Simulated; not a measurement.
# Ru4Nb4, PBE: a self-consistent calculation at fixed positions

Program: an electronic-structure code (development build), plane waves with its own PAW datasets. The cell is strained, with displaced atoms. It was generated, and needn't be a real material.

## Input

Lengths are in Å, energies in eV and positions fractional. Keys for the starting density, mixing and convergence are left out.

```yaml
crystal:
  lattice:
    - [6.143089, 2.962833, -0.110671]
    - [0.012214, 5.901239, -0.008285]
    - [-0.059458, -0.004624, 3.385193]
  atoms:
    - { symbol: Ru, position: [0.24504, 0.120999, 0.51713] }
    - { symbol: Ru, position: [0.244067, 0.631644, 0.505683] }
    - { symbol: Ru, position: [0.742176, 0.383146, 0.490377] }
    - { symbol: Ru, position: [0.743879, 0.879321, 0.503302] }
    - { symbol: Nb, position: [0.992291, 0.004032, 0.010947] }
    - { symbol: Nb, position: [0.013321, 0.496947, 0.011291] }
    - { symbol: Nb, position: [0.497892, 0.244013, 0.998471] }
    - { symbol: Nb, position: [0.499728, 0.75409, 0.986112] }
kpoints:
  mp_grid: { grid: [3, 4, 5], shift: [0.5, 0.5, 0.5] }
magnetization:
  spin_polarized: false
scf:
  occupations: { method: fermi_dirac }
  lower_state_search: "off"
hamiltonian:
  pseudopotentials: { kind: paw }
  xc: pbe
basis:
  ecutwfc: 420
```

## Result

- Free energy: -41725.2322 eV per cell, -5215.6540 eV per atom (its zero depends on the PAW datasets)
- Energy extrapolated to zero smearing: -41725.0909 eV per cell
- Valence electrons: 116
- k-points at the start of the run: 30
- Spin: not polarised

Electrons near each atom are the smooth valence density's integral over a sphere (radii in Å: Ru 1.40, Nb 1.40). The spheres may overlap, only waves up to 11 Å⁻¹ are summed, and the values aren't ionic charges.

| Atom | Electrons |
|---|---|
| Ru 1 | 15.46 |
| Ru 2 | 15.44 |
| Ru 3 | 15.39 |
| Ru 4 | 15.44 |
| Nb 5 | 11.57 |
| Nb 6 | 11.56 |
| Nb 7 | 11.58 |
| Nb 8 | 11.59 |

Long-wave Fourier components of the smooth valence density, as its integral over the cell times exp(-iG·r), in electrons:

| h k l | d, Å | Re | Im |
|---|---|---|---|
| 1 0 0 | 6.134 | -0.32 | -0.55 |
| 1 1 0 | 5.326 | -0.29 | 0.21 |
| 0 1 0 | 5.310 | 1.07 | 0.41 |
| 0 0 1 | 3.384 | -12.0 | 0.79 |
| 2 1 0 | 3.368 | 0.37 | 1.25 |
| 1 -1 0 | 3.355 | -0.63 | 0.54 |
| 2 0 0 | 3.067 | -11.7 | -3.41 |
| 1 0 -1 | 3.007 | -1.62 | 1.16 |
| 1 2 0 | 2.951 | -11.5 | 0.27 |
| 1 0 1 | 2.920 | 1.86 | -1.85 |
| 1 1 -1 | 2.879 | -1.35 | 2.01 |
| 0 1 1 | 2.870 | -0.44 | 0.13 |
| 0 1 -1 | 2.837 | 0.72 | -2.04 |
| 1 1 1 | 2.834 | -0.30 | 0.05 |

This state isn't known to be the ground state.
